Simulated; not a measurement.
# F6La2, r2SCAN: a self-consistent calculation at fixed positions

Program: an electronic-structure code (development build), plane waves with its own PAW datasets. The cell is strained, with displaced atoms. It was generated, and needn't be a real material.

## Input

Lengths are in Å, energies in eV and positions fractional. Keys for the starting density, mixing and convergence are left out.

```yaml
crystal:
  lattice:
    - [-1.799202, 5.439306, 3.123958]
    - [3.729035, 0.024336, 0.033027]
    - [1.847873, 1.847839, -3.15579]
  atoms:
    - { symbol: F, position: [0.125559, 0.759192, 0.637074] }
    - { symbol: F, position: [0.633546, 0.72672, 0.184936] }
    - { symbol: F, position: [0.351078, 0.205775, 0.924429] }
    - { symbol: F, position: [0.89844, 0.25416, 0.35155] }
    - { symbol: La, position: [0.999265, 0.984915, 0.057812] }
    - { symbol: La, position: [0.512716, 0.037466, 0.518534] }
    - { symbol: F, position: [0.257137, 0.518714, 0.261428] }
    - { symbol: F, position: [0.760436, 0.518367, 0.735085] }
kpoints:
  mp_grid: { grid: [3, 6, 5], shift: [0.0, 0.5, 0.5] }
magnetization:
  spin_polarized: false
scf:
  occupations: { method: fermi_dirac }
  lower_state_search: "off"
hamiltonian:
  pseudopotentials: { kind: paw }
  xc: r2scan
basis:
  ecutwfc: 500
```

## Result

- Free energy: -17403.3849 eV per cell, -2175.4231 eV per atom (its zero depends on the PAW datasets)
- Energy extrapolated to zero smearing: -17403.3849 eV per cell
- Valence electrons: 64
- k-points at the start of the run: 45
- Spin: not polarised

Electrons near each atom are the smooth valence density's integral over a sphere (radii in Å: F 0.96, La 1.40). The spheres may overlap, only waves up to 11 Å⁻¹ are summed, and the values aren't ionic charges.

| Atom | Electrons |
|---|---|
| F 1 | 6.83 |
| F 2 | 6.85 |
| F 3 | 6.83 |
| F 4 | 6.87 |
| La 5 | 8.36 |
| La 6 | 8.17 |
| F 7 | 6.80 |
| F 8 | 6.80 |

Long-wave Fourier components of the smooth valence density, as its integral over the cell times exp(-iG·r), in electrons:

| h k l | d, Å | Re | Im |
|---|---|---|---|
| 1 0 0 | 6.290 | 1.88 | -0.55 |
| 0 0 1 | 3.665 | -1.02 | -4.34 |
| 0 1 0 | 3.238 | -1.61 | 0.87 |
| 0 1 1 | 3.217 | 0.83 | -0.85 |
| 1 -1 0 | 3.210 | 0.86 | -2.22 |
| 1 -1 -1 | 3.187 | -5.06 | 1.98 |
| 1 0 1 | 3.170 | -1.03 | -2.34 |
| 1 0 -1 | 3.164 | -1.76 | -2.07 |
| 2 0 0 | 3.145 | -3.36 | 0.14 |
| 1 1 0 | 2.633 | -1.19 | -1.60 |
| 1 1 1 | 2.623 | -4.14 | -2.10 |
| 2 -1 0 | 2.588 | -3.62 | 2.25 |
| 2 -1 -1 | 2.575 | -3.82 | -2.20 |
| 2 0 1 | 2.389 | -0.80 | 1.06 |

This state isn't known to be the ground state.
